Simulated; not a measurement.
# Pr2Cs2Cd2Se6, PBE: a self-consistent calculation at fixed positions

Program: an electronic-structure code (development build), plane waves with its own PAW datasets. The cell matches entry 4313790 of the Crystallography Open Database, at 1.010 times its volume per atom.

## Input

Lengths are in Å, energies in eV and positions fractional. Keys for the starting density, mixing and convergence are left out.

```yaml
crystal:
  lattice:
    - [4.37042, 0.0, 0.0]
    - [2.18521, -7.90029, 0.0]
    - [0.0, 0.0, -11.386612]
  atoms:
    - { symbol: Pr, position: [0.0, 0.0, 0.0] }
    - { symbol: Pr, position: [0.0, 0.0, 0.5] }
    - { symbol: Cs, position: [0.74229, 0.51542, 0.75] }
    - { symbol: Cs, position: [0.25771, 0.48458, 0.25] }
    - { symbol: Cd, position: [0.46007, 0.07986, 0.75] }
    - { symbol: Cd, position: [0.53993, 0.92014, 0.25] }
    - { symbol: Se, position: [0.06055, 0.8789, 0.75] }
    - { symbol: Se, position: [0.93945, 0.1211, 0.25] }
    - { symbol: Se, position: [0.37708, 0.24584, 0.94766] }
    - { symbol: Se, position: [0.62292, 0.75416, 0.44766] }
    - { symbol: Se, position: [0.62292, 0.75416, 0.05234] }
    - { symbol: Se, position: [0.37708, 0.24584, 0.55234] }
kpoints:
  mp_grid: { grid: [4, 3, 2], shift: [0.0, 0.5, 0.5] }
magnetization:
  spin_polarized: false
scf:
  occupations: { method: fermi_dirac }
  lower_state_search: "off"
hamiltonian:
  pseudopotentials: { kind: paw }
  xc: pbe
basis:
  ecutwfc: 420
```

## Result

- Free energy: -74549.2190 eV per cell, -6212.4349 eV per atom (its zero depends on the PAW datasets)
- Energy extrapolated to zero smearing: -74548.6853 eV per cell
- Valence electrons: 180
- k-points at the start of the run: 7
- Spin: not polarised

Electrons near each atom are the smooth valence density's integral over a sphere (radii in Å: Pr 1.40, Cs 1.40, Cd 1.40, Se 1.40). The spheres may overlap, only waves up to 11 Å⁻¹ are summed, and the values aren't ionic charges.

| Atom | Electrons |
|---|---|
| Pr 1 | 10.37 |
| Pr 2 | 10.37 |
| Cs 3 | 6.69 |
| Cs 4 | 6.69 |
| Cd 5 | 18.80 |
| Cd 6 | 18.80 |
| Se 7 | 15.10 |
| Se 8 | 15.10 |
| Se 9 | 15.05 |
| Se 10 | 15.05 |
| Se 11 | 15.05 |
| Se 12 | 15.05 |

Long-wave Fourier components of the smooth valence density, as its integral over the cell times exp(-iG·r), in electrons:

| h k l | d, Å | Re | Im |
|---|---|---|---|
| 0 1 0 | 7.900 | 63.6 | 0.00 |
| 0 1 1 | 6.491 | 14.9 | 0.00 |
| 0 1 -1 | 6.491 | -14.9 | 0.00 |
| 0 0 2 | 5.693 | -11.3 | 0.00 |
| 0 1 2 | 4.619 | -19.3 | 0.00 |
| 0 1 -2 | 4.619 | -19.3 | 0.00 |
| 1 0 0 | 4.212 | -28.6 | 0.00 |
| 1 1 0 | 4.212 | -28.6 | 0.00 |
| 1 0 1 | 3.951 | 19.4 | 0.00 |
| 1 0 -1 | 3.951 | -19.4 | 0.00 |
| 1 1 1 | 3.951 | -19.4 | 0.00 |
| 1 1 -1 | 3.951 | 19.4 | 0.00 |
| 0 2 0 | 3.950 | -8.41 | 0.00 |
| 0 2 1 | 3.732 | 3.38 | 0.00 |

This state isn't known to be the ground state.
